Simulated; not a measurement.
# C, PBE: a self-consistent calculation at fixed positions

Program: an electronic-structure code (development build), plane waves with its own PAW datasets. The cell is a known structure type with other elements put in, then strained and with its atoms displaced. It was generated, and needn't be a real material.

## Input

Lengths are in Å, energies in eV and positions fractional. Keys for the starting density, mixing and convergence are left out.

```yaml
crystal:
  lattice:
    - [-1.310133, 1.301194, 1.073095]
    - [1.313885, -1.311024, 1.089591]
    - [1.320448, 1.321339, -1.085033]
  atoms:
    - { symbol: C, position: [0.964791, 0.035081, 0.958354] }
kpoints:
  mp_grid: { grid: [10, 10, 9], shift: [0.0, 0.5, 0.5] }
magnetization:
  spin_polarized: false
scf:
  occupations: { method: fermi_dirac }
  lower_state_search: "off"
hamiltonian:
  pseudopotentials: { kind: paw }
  xc: pbe
basis:
  ecutwfc: 420
```

## Result

- Free energy: -246.5476 eV per cell, -246.5476 eV per atom (its zero depends on the PAW datasets)
- Energy extrapolated to zero smearing: -246.5417 eV per cell
- Valence electrons: 4
- k-points at the start of the run: 450
- Spin: not polarised

Electrons near each atom are the smooth valence density's integral over a sphere (radii in Å: C 1.06). The spheres may overlap, only waves up to 11 Å⁻¹ are summed, and the values aren't ionic charges.

| Atom | Electrons |
|---|---|
| C 1 | 3.32 |

Long-wave Fourier components of the smooth valence density, as its integral over the cell times exp(-iG·r), in electrons:

| h k l | d, Å | Re | Im |
|---|---|---|---|
| 0 0 1 | 1.866 | 0.85 | 0.23 |
| 1 -1 0 | 1.851 | 0.78 | 0.37 |
| 0 1 -1 | 1.676 | 0.56 | -0.29 |
| 0 1 0 | 1.674 | 0.61 | -0.14 |
| 1 0 -1 | 1.669 | 0.62 | -0.03 |
| 1 0 0 | 1.661 | 0.60 | 0.13 |
| 1 -1 -1 | 1.317 | 0.17 | 0.03 |
| 1 -1 1 | 1.311 | 0.13 | 0.11 |
| 1 1 -1 | 1.081 | 0.05 | -0.01 |
| 0 1 -2 | 1.037 | 0.02 | -0.02 |
| 1 0 -2 | 1.037 | 0.02 | -0.01 |
| 0 1 1 | 1.036 | 0.02 | 0.00 |
| 1 -2 0 | 1.034 | 0.02 | 0.01 |
| 1 -2 1 | 1.033 | 0.01 | 0.02 |

This state isn't known to be the ground state.
